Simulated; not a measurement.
# Se2TaRb, r2SCAN: a self-consistent calculation at fixed positions

Program: an electronic-structure code (development build), plane waves with its own PAW datasets. The cell is a known structure type with other elements put in, then strained and with its atoms displaced. It was generated, and needn't be a real material.

## Input

Lengths are in Å, energies in eV and positions fractional. Keys for the starting density, mixing and convergence are left out.

```yaml
crystal:
  lattice:
    - [4.126775, 0.058732, 0.000795]
    - [-2.012524, 3.629178, 0.051131]
    - [-2.044954, 1.300768, 7.969101]
  atoms:
    - { symbol: Se, position: [0.254648, 0.808017, 0.719414] }
    - { symbol: Se, position: [0.783308, 0.232057, 0.312459] }
    - { symbol: Ta, position: [0.496775, 0.558115, 0.507389] }
    - { symbol: Rb, position: [0.042388, 0.992856, 0.019614] }
kpoints:
  mp_grid: { grid: [5, 5, 3], shift: [0.0, 0.5, 0.5] }
magnetization:
  spin_polarized: false
scf:
  occupations: { method: fermi_dirac }
  lower_state_search: "off"
hamiltonian:
  pseudopotentials: { kind: paw }
  xc: r2scan
basis:
  ecutwfc: 500
```

## Result

- Free energy: -24180.8313 eV per cell, -6045.2078 eV per atom (its zero depends on the PAW datasets)
- Energy extrapolated to zero smearing: -24180.7855 eV per cell
- Valence electrons: 54
- k-points at the start of the run: 38
- Spin: not polarised

Electrons near each atom are the smooth valence density's integral over a sphere (radii in Å: Se 1.40, Ta 1.40, Rb 1.40). The spheres may overlap, only waves up to 11 Å⁻¹ are summed, and the values aren't ionic charges.

| Atom | Electrons |
|---|---|
| Se 1 | 14.99 |
| Se 2 | 15.04 |
| Ta 3 | 10.67 |
| Rb 4 | 7.48 |

Long-wave Fourier components of the smooth valence density, as its integral over the cell times exp(-iG·r), in electrons:

| h k l | d, Å | Re | Im |
|---|---|---|---|
| 0 0 1 | 7.950 | -12.5 | 0.46 |
| 0 0 2 | 3.975 | -7.22 | 2.12 |
| 1 0 0 | 3.603 | -0.67 | -1.77 |
| 0 1 0 | 3.599 | 3.53 | 2.32 |
| 0 1 1 | 3.523 | -11.4 | 1.89 |
| 1 -1 -1 | 3.519 | -2.85 | -4.23 |
| 1 0 -1 | 3.466 | -10.9 | 0.25 |
| 1 -1 0 | 3.390 | -10.9 | 1.18 |
| 1 0 1 | 3.124 | 31.0 | -6.34 |
| 0 1 -1 | 3.079 | 29.6 | -1.88 |
| 1 -1 -2 | 3.069 | 31.1 | 7.19 |
| 0 1 2 | 2.942 | 5.20 | -0.31 |
| 1 0 -2 | 2.873 | 7.84 | 0.03 |
| 1 -1 1 | 2.830 | 9.95 | -4.81 |

This state isn't known to be the ground state.
